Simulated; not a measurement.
# Si6Te2, PBE: a self-consistent calculation at fixed positions

Program: an electronic-structure code (development build), plane waves with its own PAW datasets. The cell is a known structure type with other elements put in, at an estimated volume. It was generated, and needn't be a real material.

## Input

Lengths are in Å, energies in eV and positions fractional. Keys for the starting density, mixing and convergence are left out.

```yaml
crystal:
  lattice:
    - [3.501222, 0.0, 0.0]
    - [1.750611, -5.420196, 0.0]
    - [0.0, 0.0, -7.805265]
  atoms:
    - { symbol: Si, position: [0.5864, 0.8272, 0.75] }
    - { symbol: Si, position: [0.4136, 0.1728, 0.25] }
    - { symbol: Si, position: [0.1479, 0.7042, 0.4335] }
    - { symbol: Si, position: [0.8521, 0.2958, 0.9335] }
    - { symbol: Si, position: [0.8521, 0.2958, 0.5665] }
    - { symbol: Si, position: [0.1479, 0.7042, 0.0665] }
    - { symbol: Te, position: [0.2432, 0.5136, 0.75] }
    - { symbol: Te, position: [0.7568, 0.4864, 0.25] }
kpoints:
  mp_grid: { grid: [5, 4, 3], shift: [0.5, 0.5, 0.5] }
magnetization:
  spin_polarized: false
scf:
  occupations: { method: fermi_dirac }
  lower_state_search: "off"
hamiltonian:
  pseudopotentials: { kind: paw }
  xc: pbe
basis:
  ecutwfc: 420
```

## Result

- Free energy: -17762.4949 eV per cell, -2220.3119 eV per atom (its zero depends on the PAW datasets)
- Energy extrapolated to zero smearing: -17762.4180 eV per cell
- Valence electrons: 56
- k-points at the start of the run: 20
- Spin: not polarised

Electrons near each atom are the smooth valence density's integral over a sphere (radii in Å: Si 1.40, Te 1.40). The spheres may overlap, only waves up to 11 Å⁻¹ are summed, and the values aren't ionic charges.

| Atom | Electrons |
|---|---|
| Si 1 | 3.30 |
| Si 2 | 3.30 |
| Si 3 | 3.29 |
| Si 4 | 3.29 |
| Si 5 | 3.29 |
| Si 6 | 3.29 |
| Te 7 | 14.67 |
| Te 8 | 14.67 |

Long-wave Fourier components of the smooth valence density, as its integral over the cell times exp(-iG·r), in electrons:

| h k l | d, Å | Re | Im |
|---|---|---|---|
| 0 1 0 | 5.420 | -26.7 | 0.00 |
| 0 1 1 | 4.452 | -2.56 | 0.00 |
| 0 1 -1 | 4.452 | 2.56 | 0.00 |
| 0 0 2 | 3.903 | -21.3 | 0.00 |
| 1 0 0 | 3.332 | 1.75 | 0.00 |
| 1 1 0 | 3.332 | 1.75 | 0.00 |
| 0 1 2 | 3.167 | 17.4 | 0.00 |
| 0 1 -2 | 3.167 | 17.4 | 0.00 |
| 1 0 1 | 3.064 | 16.4 | 0.00 |
| 1 0 -1 | 3.064 | -16.4 | 0.00 |
| 1 1 1 | 3.064 | -16.4 | 0.00 |
| 1 1 -1 | 3.064 | 16.4 | 0.00 |
| 0 2 0 | 2.710 | 13.6 | 0.00 |
| 0 2 1 | 2.560 | 1.32 | 0.00 |

This state isn't known to be the ground state.
